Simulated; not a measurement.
# TeK2Cl6, PBE: a self-consistent calculation at fixed positions

Program: an electronic-structure code (development build), plane waves with its own PAW datasets. The cell is strained, with displaced atoms. It was generated, and needn't be a real material.

## Input

Lengths are in Å, energies in eV and positions fractional. Keys for the starting density, mixing and convergence are left out.

```yaml
crystal:
  lattice:
    - [-0.099898, 6.974798, -0.092328]
    - [7.014629, -0.099898, -0.028442]
    - [3.477478, 3.502736, -5.016176]
  atoms:
    - { symbol: Te, position: [0.006176, 0.014164, 0.985921] }
    - { symbol: K, position: [0.236748, 0.746789, 0.516967] }
    - { symbol: K, position: [0.742995, 0.234757, 0.511105] }
    - { symbol: Cl, position: [0.259296, 0.253243, 0.511697] }
    - { symbol: Cl, position: [0.734087, 0.743591, 0.526571] }
    - { symbol: Cl, position: [0.261071, 0.249758, 0.006996] }
    - { symbol: Cl, position: [0.241836, 0.73298, 0.009611] }
    - { symbol: Cl, position: [0.752134, 0.744418, 0.992115] }
    - { symbol: Cl, position: [0.767176, 0.24616, 0.001978] }
kpoints:
  mp_grid: { grid: [3, 3, 4], shift: [0.0, 0.5, 0.0] }
magnetization:
  spin_polarized: false
scf:
  occupations: { method: fermi_dirac }
  lower_state_search: "off"
hamiltonian:
  pseudopotentials: { kind: paw }
  xc: pbe
basis:
  ecutwfc: 420
```

## Result

- Free energy: -16543.1402 eV per cell, -1838.1267 eV per atom (its zero depends on the PAW datasets)
- Energy extrapolated to zero smearing: -16543.1402 eV per cell
- Valence electrons: 76
- k-points at the start of the run: 19
- Spin: not polarised

Electrons near each atom are the smooth valence density's integral over a sphere (radii in Å: Te 1.40, K 1.40, Cl 1.28). The spheres may overlap, only waves up to 11 Å⁻¹ are summed, and the values aren't ionic charges.

| Atom | Electrons |
|---|---|
| Te 1 | 14.02 |
| K 2 | 7.79 |
| K 3 | 7.79 |
| Cl 4 | 6.27 |
| Cl 5 | 6.19 |
| Cl 6 | 6.22 |
| Cl 7 | 6.20 |
| Cl 8 | 6.21 |
| Cl 9 | 6.27 |

Long-wave Fourier components of the smooth valence density, as its integral over the cell times exp(-iG·r), in electrons:

| h k l | d, Å | Re | Im |
|---|---|---|---|
| 1 0 1 | 5.774 | 13.4 | 0.40 |
| 0 1 1 | 5.747 | 11.3 | -0.01 |
| 0 1 0 | 5.701 | 12.7 | -0.95 |
| 1 0 0 | 5.631 | 13.1 | -0.48 |
| 1 -1 0 | 5.016 | 9.78 | 1.04 |
| 0 0 1 | 4.954 | 9.73 | 3.28 |
| 1 1 1 | 4.874 | 9.49 | -1.68 |
| 1 -1 1 | 3.548 | 13.2 | 2.07 |
| 1 1 2 | 3.518 | 13.4 | 1.52 |
| 0 2 1 | 3.506 | 13.1 | -2.61 |
| 1 -1 -1 | 3.502 | 13.2 | -0.48 |
| 2 0 1 | 3.485 | 13.2 | 1.37 |
| 1 1 0 | 3.433 | 12.8 | 0.31 |
| 2 -1 1 | 3.026 | 9.13 | 1.03 |

This state isn't known to be the ground state.
